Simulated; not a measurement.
# WPt2, r2SCAN: a self-consistent calculation at fixed positions

Program: an electronic-structure code (development build), plane waves with its own PAW datasets. The cell is a known structure type with other elements put in, at an estimated volume. It was generated, and needn't be a real material.

## Input

Lengths are in Å, energies in eV and positions fractional. Keys for the starting density, mixing and convergence are left out.

```yaml
crystal:
  lattice:
    - [0.0, 3.228388, 0.0]
    - [3.228388, 0.0, 0.0]
    - [1.614194, 1.614194, -4.336931]
  atoms:
    - { symbol: W, position: [0.0, 0.0, 0.0] }
    - { symbol: Pt, position: [0.333, 0.333, 0.334] }
    - { symbol: Pt, position: [0.667, 0.667, 0.666] }
kpoints:
  mp_grid: { grid: [6, 6, 4], shift: [0.5, 0.5, 0.5] }
magnetization:
  spin_polarized: false
scf:
  occupations: { method: fermi_dirac }
  lower_state_search: "off"
hamiltonian:
  pseudopotentials: { kind: paw }
  xc: r2scan
basis:
  ecutwfc: 500
```

## Result

- Free energy: -35471.2630 eV per cell, -11823.7543 eV per atom (its zero depends on the PAW datasets)
- Energy extrapolated to zero smearing: -35471.2326 eV per cell
- Valence electrons: 50
- k-points at the start of the run: 42
- Spin: not polarised

Electrons near each atom are the smooth valence density's integral over a sphere (radii in Å: W 1.40, Pt 1.40). The spheres may overlap, only waves up to 11 Å⁻¹ are summed, and the values aren't ionic charges.

| Atom | Electrons |
|---|---|
| W 1 | 12.42 |
| Pt 2 | 17.34 |
| Pt 3 | 17.34 |

Long-wave Fourier components of the smooth valence density, as its integral over the cell times exp(-iG·r), in electrons:

| h k l | d, Å | Re | Im |
|---|---|---|---|
| 0 0 1 | 4.337 | -4.06 | 0.00 |
| 0 1 0 | 3.026 | -3.59 | 0.00 |
| 0 1 1 | 3.026 | -3.59 | 0.00 |
| 1 0 0 | 3.026 | -3.59 | 0.00 |
| 1 0 1 | 3.026 | -3.59 | 0.00 |
| 1 1 1 | 2.283 | 20.6 | 0.00 |
| 1 -1 0 | 2.283 | 20.7 | 0.00 |
| 0 0 2 | 2.168 | -2.86 | 0.00 |
| 0 1 2 | 2.154 | 18.9 | 0.00 |
| 0 1 -1 | 2.154 | 18.9 | 0.00 |
| 1 0 2 | 2.154 | 18.9 | 0.00 |
| 1 0 -1 | 2.154 | 18.9 | 0.00 |
| 1 1 0 | 2.020 | -2.57 | 0.00 |
| 1 1 2 | 2.020 | -2.57 | 0.00 |

This state isn't known to be the ground state.
